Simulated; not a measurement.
# Ru4Th2, a composed functional: a self-consistent calculation at fixed positions

Program: an electronic-structure code (development build), plane waves with its own PAW datasets. The cell is a known structure type with other elements put in, then strained and with its atoms displaced. It was generated, and needn't be a real material.

## Input

Lengths are in Å, energies in eV and positions fractional. Keys for the starting density, mixing and convergence are left out.

```yaml
crystal:
  lattice:
    - [0.041631, 4.033849, 4.038922]
    - [3.9431, 0.101501, 3.979052]
    - [3.951625, 3.982504, 0.092976]
  atoms:
    - { symbol: Ru, position: [0.614913, 0.591406, 0.640268] }
    - { symbol: Ru, position: [0.098367, 0.636618, 0.61873] }
    - { symbol: Ru, position: [0.623737, 0.674428, 0.128356] }
    - { symbol: Ru, position: [0.599298, 0.142203, 0.620926] }
    - { symbol: Th, position: [0.013265, 0.997367, 0.982953] }
    - { symbol: Th, position: [0.251577, 0.243872, 0.260206] }
kpoints:
  mp_grid: { grid: [4, 4, 4], shift: [0.5, 0.0, 0.5] }
magnetization:
  spin_polarized: false
scf:
  occupations: { method: fermi_dirac }
  lower_state_search: "off"
hamiltonian:
  pseudopotentials: { kind: paw }
  xc: { exchange: { b88: 0.7, slater: 0.3 }, correlation: pbesol }
basis:
  ecutwfc: 420
```

## Result

- Free energy: -49685.5324 eV per cell, -8280.9221 eV per atom (its zero depends on the PAW datasets)
- Energy extrapolated to zero smearing: -49685.4136 eV per cell
- Valence electrons: 88
- k-points at the start of the run: 32
- Spin: not polarised

Electrons near each atom are the smooth valence density's integral over a sphere (radii in Å: Ru 1.40, Th 1.40). The spheres may overlap, only waves up to 11 Å⁻¹ are summed, and the values aren't ionic charges.

| Atom | Electrons |
|---|---|
| Ru 1 | 15.10 |
| Ru 2 | 15.06 |
| Ru 3 | 15.11 |
| Ru 4 | 15.09 |
| Th 5 | 8.61 |
| Th 6 | 8.63 |

Long-wave Fourier components of the smooth valence density, as its integral over the cell times exp(-iG·r), in electrons:

| h k l | d, Å | Re | Im |
|---|---|---|---|
| 1 1 1 | 4.650 | -12.8 | -7.62 |
| 1 0 0 | 4.585 | -11.6 | 9.70 |
| 0 0 1 | 4.507 | -11.3 | 11.7 |
| 0 1 0 | 4.494 | -9.47 | 11.0 |
| 1 1 0 | 3.960 | -2.10 | 0.33 |
| 1 0 1 | 3.955 | -0.45 | 0.57 |
| 0 1 1 | 3.926 | 5.75 | 0.28 |
| 2 1 1 | 2.854 | 6.69 | -5.96 |
| 1 1 2 | 2.804 | 6.74 | 5.01 |
| 1 2 1 | 2.799 | 5.31 | -7.80 |
| 1 0 -1 | 2.777 | 6.07 | 0.78 |
| 1 -1 0 | 2.769 | 6.25 | -3.55 |
| 0 1 -1 | 2.746 | 6.04 | 5.47 |
| 2 2 1 | 2.420 | 20.8 | -5.89 |

This state isn't known to be the ground state.
